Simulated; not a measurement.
# YPd2Sn, PBE: a self-consistent calculation at fixed positions

Program: an electronic-structure code (development build), plane waves with its own PAW datasets. The cell matches entry 1523933 of the Crystallography Open Database, at 0.995 times its volume per atom.

## Input

Lengths are in Å, energies in eV and positions fractional. Keys for the starting density, mixing and convergence are left out.

```yaml
crystal:
  lattice:
    - [0.0, 3.354259, 3.354259]
    - [3.354259, 0.0, 3.354259]
    - [3.354259, 3.354259, 0.0]
  atoms:
    - { symbol: "Y", position: [0.5, 0.5, 0.5] }
    - { symbol: Pd, position: [0.25, 0.25, 0.25] }
    - { symbol: Pd, position: [0.75, 0.75, 0.75] }
    - { symbol: Sn, position: [0.0, 0.0, 0.0] }
kpoints:
  mp_grid: { grid: [5, 5, 5], shift: [0.0, 0.0, 0.0] }
magnetization:
  spin_polarized: false
scf:
  occupations: { method: fermi_dirac }
  lower_state_search: "off"
hamiltonian:
  pseudopotentials: { kind: paw }
  xc: pbe
basis:
  ecutwfc: 420
```

## Result

- Free energy: -23822.0169 eV per cell, -5955.5042 eV per atom (its zero depends on the PAW datasets)
- Energy extrapolated to zero smearing: -23821.9813 eV per cell
- Valence electrons: 61
- k-points at the start of the run: 10
- Spin: not polarised

Electrons near each atom are the smooth valence density's integral over a sphere (radii in Å: Y 1.40, Pd 1.40, Sn 1.40). The spheres may overlap, only waves up to 11 Å⁻¹ are summed, and the values aren't ionic charges.

| Atom | Electrons |
|---|---|
| Y 1 | 9.00 |
| Pd 2 | 17.36 |
| Pd 3 | 17.36 |
| Sn 4 | 12.32 |

Long-wave Fourier components of the smooth valence density, as its integral over the cell times exp(-iG·r), in electrons:

| h k l | d, Å | Re | Im |
|---|---|---|---|
| 0 0 1 | 3.873 | 3.08 | 0.00 |
| 0 1 0 | 3.873 | 3.08 | 0.00 |
| 1 0 0 | 3.873 | 3.08 | 0.00 |
| 1 1 1 | 3.873 | 3.08 | 0.00 |
| 0 1 1 | 3.354 | -10.5 | 0.00 |
| 1 0 1 | 3.354 | -10.5 | 0.00 |
| 1 1 0 | 3.354 | -10.5 | 0.00 |
| 0 1 -1 | 2.372 | 28.8 | 0.00 |
| 1 0 -1 | 2.372 | 28.8 | 0.00 |
| 1 1 2 | 2.372 | 28.8 | 0.00 |
| 1 2 1 | 2.372 | 28.8 | 0.00 |
| 1 -1 0 | 2.372 | 28.8 | 0.00 |
| 2 1 1 | 2.372 | 28.8 | 0.00 |
| 0 1 2 | 2.023 | 2.39 | 0.00 |

This state isn't known to be the ground state.
